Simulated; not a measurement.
# Th8Ni8, PBE: a self-consistent calculation at fixed positions

Program: an electronic-structure code (development build), plane waves with its own PAW datasets. The cell is strained, with displaced atoms. It was generated, and needn't be a real material.

## Input

Lengths are in Å, energies in eV and positions fractional. Keys for the starting density, mixing and convergence are left out.

```yaml
crystal:
  lattice:
    - [14.839861, -0.424441, 0.127902]
    - [-0.128599, 4.480851, 0.154635]
    - [0.051555, 0.205723, 5.688838]
  atoms:
    - { symbol: Th, position: [0.285485, 0.264262, 0.533334] }
    - { symbol: Th, position: [0.209105, 0.709125, 0.042317] }
    - { symbol: Th, position: [0.787289, 0.24113, 0.964791] }
    - { symbol: Th, position: [0.721144, 0.749945, 0.453122] }
    - { symbol: Ni, position: [0.110826, 0.253894, 0.251393] }
    - { symbol: Ni, position: [0.391298, 0.733453, 0.768286] }
    - { symbol: Ni, position: [0.611032, 0.263039, 0.234495] }
    - { symbol: Ni, position: [0.895468, 0.733979, 0.732381] }
    - { symbol: Th, position: [0.03507, 0.250502, 0.737746] }
    - { symbol: Th, position: [0.461098, 0.755059, 0.270631] }
    - { symbol: Th, position: [0.532722, 0.259702, 0.769012] }
    - { symbol: Th, position: [0.963459, 0.733884, 0.257872] }
    - { symbol: Ni, position: [0.354571, 0.252765, 0.032389] }
    - { symbol: Ni, position: [0.148314, 0.736925, 0.511463] }
    - { symbol: Ni, position: [0.851417, 0.241619, 0.488899] }
    - { symbol: Ni, position: [0.635802, 0.741786, 0.96921] }
kpoints:
  mp_grid: { grid: [2, 4, 3], shift: [0.5, 0.0, 0.0] }
magnetization:
  spin_polarized: false
scf:
  occupations: { method: fermi_dirac }
  lower_state_search: "off"
hamiltonian:
  pseudopotentials: { kind: paw }
  xc: pbe
basis:
  ecutwfc: 420
```

## Result

- Free energy: -152593.0721 eV per cell, -9537.0670 eV per atom (its zero depends on the PAW datasets)
- Energy extrapolated to zero smearing: -152592.8048 eV per cell
- Valence electrons: 240
- k-points at the start of the run: 12
- Spin: not polarised

Electrons near each atom are the smooth valence density's integral over a sphere (radii in Å: Th 1.40, Ni 1.38). The spheres may overlap, only waves up to 11 Å⁻¹ are summed, and the values aren't ionic charges.

| Atom | Electrons |
|---|---|
| Th 1 | 8.56 |
| Th 2 | 8.61 |
| Th 3 | 8.54 |
| Th 4 | 8.55 |
| Ni 5 | 17.65 |
| Ni 6 | 17.59 |
| Ni 7 | 17.57 |
| Ni 8 | 17.61 |
| Th 9 | 8.54 |
| Th 10 | 8.54 |
| Th 11 | 8.52 |
| Th 12 | 8.54 |
| Ni 13 | 17.58 |
| Ni 14 | 17.62 |
| Ni 15 | 17.66 |
| Ni 16 | 17.57 |

Long-wave Fourier components of the smooth valence density, as the integral over the cell of the density times exp(-iG·r), in electrons:

| h k l | d, Å | Re | Im |
|---|---|---|---|
| 1 0 0 | 14.819 | -0.09 | -1.18 |
| 2 0 0 | 7.410 | -2.76 | 0.40 |
| 0 0 1 | 5.678 | -0.15 | -1.35 |
| 1 0 1 | 5.339 | -40.7 | -1.03 |
| 1 0 -1 | 5.265 | -35.3 | -1.07 |
| 3 0 0 | 4.940 | -2.41 | 1.60 |
| 2 0 1 | 4.552 | -41.3 | -0.03 |
| 0 1 0 | 4.467 | -9.43 | -0.37 |
| 2 0 -1 | 4.462 | 47.2 | -6.35 |
| 1 -1 0 | 4.347 | -0.53 | 3.27 |
| 1 1 0 | 4.209 | 1.29 | 2.91 |
| 2 -1 0 | 3.928 | 0.75 | -1.53 |
| 3 0 1 | 3.765 | 39.2 | 2.16 |
| 2 1 0 | 3.731 | -0.64 | 4.82 |

This state isn't known to be the ground state. Spin polarisation was switched off, and a magnetic state may lie much lower.
